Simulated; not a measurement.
# LaB2O4I, PBE: a self-consistent calculation at fixed positions

Program: an electronic-structure code (development build), plane waves with its own PAW datasets. The cell is a known structure type with other elements put in, at an estimated volume. It was generated, and needn't be a real material.

## Input

Lengths are in Å, energies in eV and positions fractional. Keys for the starting density, mixing and convergence are left out.

```yaml
crystal:
  lattice:
    - [3.576388, 0.0, 0.0]
    - [0.0, 3.576388, 0.0]
    - [0.0, 0.0, 8.631243]
  atoms:
    - { symbol: La, position: [0.0, 0.0, 0.0] }
    - { symbol: B, position: [0.5, 0.5, 0.7344] }
    - { symbol: B, position: [0.5, 0.5, 0.2656] }
    - { symbol: O, position: [0.5, 0.0, 0.847] }
    - { symbol: O, position: [0.0, 0.5, 0.847] }
    - { symbol: O, position: [0.5, 0.0, 0.153] }
    - { symbol: O, position: [0.0, 0.5, 0.153] }
    - { symbol: I, position: [0.0, 0.0, 0.5] }
kpoints:
  mp_grid: { grid: [5, 5, 2], shift: [0.5, 0.5, 0.0] }
magnetization:
  spin_polarized: false
scf:
  occupations: { method: fermi_dirac }
  lower_state_search: "off"
hamiltonian:
  pseudopotentials: { kind: paw }
  xc: pbe
total_charge: -1
basis:
  ecutwfc: 420
```

## Result

- Free energy: -16326.5476 eV per cell, -2040.8184 eV per atom (its zero depends on the PAW datasets)
- Energy extrapolated to zero smearing: -16326.4629 eV per cell
- Valence electrons: 59
- k-points at the start of the run: 12
- Spin: not polarised

Electrons near each atom are the smooth valence density's integral over a sphere (radii in Å: La 1.40, B 1.15, O 0.95, I 1.40). The spheres may overlap, only waves up to 11 Å⁻¹ are summed, and the values aren't ionic charges.

| Atom | Electrons |
|---|---|
| La 1 | 9.04 |
| B 2 | 2.06 |
| B 3 | 2.06 |
| O 4 | 5.68 |
| O 5 | 5.68 |
| O 6 | 5.68 |
| O 7 | 5.68 |
| I 8 | 15.05 |

Long-wave Fourier components of the smooth valence density, as its integral over the cell times exp(-iG·r), in electrons:

| h k l | d, Å | Re | Im |
|---|---|---|---|
| 0 0 1 | 8.631 | 6.58 | 0.00 |
| 0 0 2 | 4.316 | 8.64 | 0.00 |
| 0 1 0 | 3.576 | 14.1 | 0.00 |
| 1 0 0 | 3.576 | 14.1 | 0.00 |
| 0 1 1 | 3.304 | -5.61 | 0.00 |
| 0 1 -1 | 3.304 | -5.61 | 0.00 |
| 1 0 1 | 3.304 | -5.61 | 0.00 |
| 1 0 -1 | 3.304 | -5.61 | 0.00 |
| 0 0 3 | 2.877 | -22.0 | 0.00 |
| 0 1 2 | 2.754 | 14.7 | 0.00 |
| 0 1 -2 | 2.754 | 14.7 | 0.00 |
| 1 0 2 | 2.754 | 14.7 | 0.00 |
| 1 0 -2 | 2.754 | 14.7 | 0.00 |
| 1 1 0 | 2.529 | -2.73 | 0.00 |

This state isn't known to be the ground state.
